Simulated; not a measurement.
# Pt4La4Si4, r2SCAN: a self-consistent calculation at fixed positions

Program: an electronic-structure code (development build), plane waves with its own PAW datasets. The cell is a known structure type with other elements put in, at an estimated volume. It was generated, and needn't be a real material.

## Input

Lengths are in Å, energies in eV and positions fractional. Keys for the starting density, mixing and convergence are left out.

```yaml
crystal:
  lattice:
    - [7.275606, 0.0, 0.0]
    - [0.0, 4.485536, 0.0]
    - [0.0, 0.0, 7.747403]
  atoms:
    - { symbol: Pt, position: [0.7073, 0.25, 0.5897] }
    - { symbol: Pt, position: [0.7927, 0.75, 0.0897] }
    - { symbol: Pt, position: [0.2073, 0.25, 0.9103] }
    - { symbol: Pt, position: [0.2927, 0.75, 0.4103] }
    - { symbol: La, position: [0.4948, 0.25, 0.1921] }
    - { symbol: La, position: [0.0052, 0.75, 0.6921] }
    - { symbol: La, position: [0.9948, 0.25, 0.3079] }
    - { symbol: La, position: [0.5052, 0.75, 0.8079] }
    - { symbol: Si, position: [0.8219, 0.25, 0.9212] }
    - { symbol: Si, position: [0.6781, 0.75, 0.4212] }
    - { symbol: Si, position: [0.3219, 0.25, 0.5788] }
    - { symbol: Si, position: [0.1781, 0.75, 0.0788] }
kpoints:
  mp_grid: { grid: [3, 4, 3], shift: [0.5, 0.0, 0.0] }
magnetization:
  spin_polarized: false
scf:
  occupations: { method: fermi_dirac, width: 0.0404 }
  lower_state_search: "off"
hamiltonian:
  pseudopotentials: { kind: paw }
  xc: r2scan
basis:
  ecutwfc: 500
```

## Result

- Free energy: -77775.4485 eV per cell, -6481.2874 eV per atom (its zero depends on the PAW datasets)
- Energy extrapolated to zero smearing: -77775.4354 eV per cell
- Valence electrons: 132
- k-points at the start of the run: 12
- Spin: not polarised

Electrons near each atom are the smooth valence density's integral over a sphere (radii in Å: Pt 1.40, La 1.40, Si 1.40). The spheres may overlap, only waves up to 11 Å⁻¹ are summed, and the values aren't ionic charges.

| Atom | Electrons |
|---|---|
| Pt 1 | 17.08 |
| Pt 2 | 17.08 |
| Pt 3 | 17.08 |
| Pt 4 | 17.08 |
| La 5 | 8.25 |
| La 6 | 8.25 |
| La 7 | 8.25 |
| La 8 | 8.25 |
| Si 9 | 3.33 |
| Si 10 | 3.33 |
| Si 11 | 3.33 |
| Si 12 | 3.33 |

Long-wave Fourier components of the smooth valence density, as the integral over the cell of the density times exp(-iG·r), in electrons:

| h k l | d, Å | Re | Im |
|---|---|---|---|
| 1 0 1 | 5.304 | 6.95 | 0.00 |
| 1 0 -1 | 5.304 | 6.95 | 0.00 |
| 0 1 1 | 3.882 | 10.4 | 0.00 |
| 0 1 -1 | 3.882 | -10.4 | 0.00 |
| 0 0 2 | 3.874 | 9.60 | 0.00 |
| 2 0 0 | 3.638 | -26.8 | 0.00 |
| 1 1 1 | 3.425 | -35.3 | 0.00 |
| 1 1 -1 | 3.425 | -35.3 | 0.00 |
| 1 -1 1 | 3.425 | 35.3 | 0.00 |
| 1 -1 -1 | 3.425 | 35.3 | 0.00 |
| 1 0 2 | 3.419 | 37.6 | 0.00 |
| 1 0 -2 | 3.419 | -37.6 | 0.00 |
| 2 0 1 | 3.293 | 11.9 | 0.00 |
| 2 0 -1 | 3.293 | -11.9 | 0.00 |

This state isn't known to be the ground state.
